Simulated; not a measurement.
# Nb2Cl6, PBE: a self-consistent calculation at fixed positions

Program: an electronic-structure code (development build), plane waves with its own PAW datasets. The cell is a known structure type with other elements put in, at an estimated volume. It was generated, and needn't be a real material.

## Input

Lengths are in Å, energies in eV and positions fractional. Keys for the starting density, mixing and convergence are left out.

```yaml
crystal:
  lattice:
    - [3.046866, 5.277322, 0.0]
    - [-3.046866, 5.277322, 0.0]
    - [-3.046866, 1.759104, 5.858578]
  atoms:
    - { symbol: Nb, position: [0.3333, 0.3334, 0.9999] }
    - { symbol: Nb, position: [0.6667, 0.6666, 0.0001] }
    - { symbol: Cl, position: [0.078, 0.1773, 0.234] }
    - { symbol: Cl, position: [0.7447, 0.844, 0.234] }
    - { symbol: Cl, position: [0.4113, 0.5107, 0.234] }
    - { symbol: Cl, position: [0.922, 0.8227, 0.766] }
    - { symbol: Cl, position: [0.2553, 0.156, 0.766] }
    - { symbol: Cl, position: [0.5887, 0.4893, 0.766] }
kpoints:
  mp_grid: { grid: [4, 4, 3], shift: [0.0, 0.5, 0.5] }
magnetization:
  spin_polarized: false
scf:
  occupations: { method: fermi_dirac, width: 0.0699 }
  lower_state_search: "off"
hamiltonian:
  pseudopotentials: { kind: paw }
  xc: pbe
basis:
  ecutwfc: 420
```

## Result

- Free energy: -15590.5453 eV per cell, -1948.8182 eV per atom (its zero depends on the PAW datasets)
- Energy extrapolated to zero smearing: -15590.4671 eV per cell
- Valence electrons: 68
- k-points at the start of the run: 24
- Spin: not polarised

Electrons near each atom are the smooth valence density's integral over a sphere (radii in Å: Nb 1.40, Cl 1.28). The spheres may overlap, only waves up to 11 Å⁻¹ are summed, and the values aren't ionic charges.

| Atom | Electrons |
|---|---|
| Nb 1 | 11.35 |
| Nb 2 | 11.35 |
| Cl 3 | 6.29 |
| Cl 4 | 6.29 |
| Cl 5 | 6.29 |
| Cl 6 | 6.29 |
| Cl 7 | 6.29 |
| Cl 8 | 6.29 |

Long-wave Fourier components of the smooth valence density, as the integral over the cell of the density times exp(-iG·r), in electrons:

| h k l | d, Å | Re | Im |
|---|---|---|---|
| 0 0 1 | 5.859 | 24.6 | 0.00 |
| 0 1 1 | 5.054 | -9.88 | 0.00 |
| 1 0 0 | 5.054 | -9.88 | 0.00 |
| 1 1 0 | 5.054 | -9.88 | 0.00 |
| 1 0 -1 | 4.524 | -9.32 | 0.00 |
| 1 1 1 | 4.524 | -9.32 | 0.00 |
| 0 1 0 | 4.524 | -9.32 | 0.00 |
| 0 1 2 | 3.377 | -7.49 | 0.00 |
| 1 0 1 | 3.377 | -7.49 | 0.00 |
| 1 1 -1 | 3.377 | -7.49 | 0.00 |
| 1 -1 -1 | 3.047 | 3.03 | 0.00 |
| 1 2 1 | 3.047 | 3.03 | 0.00 |
| 2 1 0 | 3.047 | 3.03 | 0.00 |
| 0 0 2 | 2.929 | -6.62 | 0.00 |

This state isn't known to be the ground state.
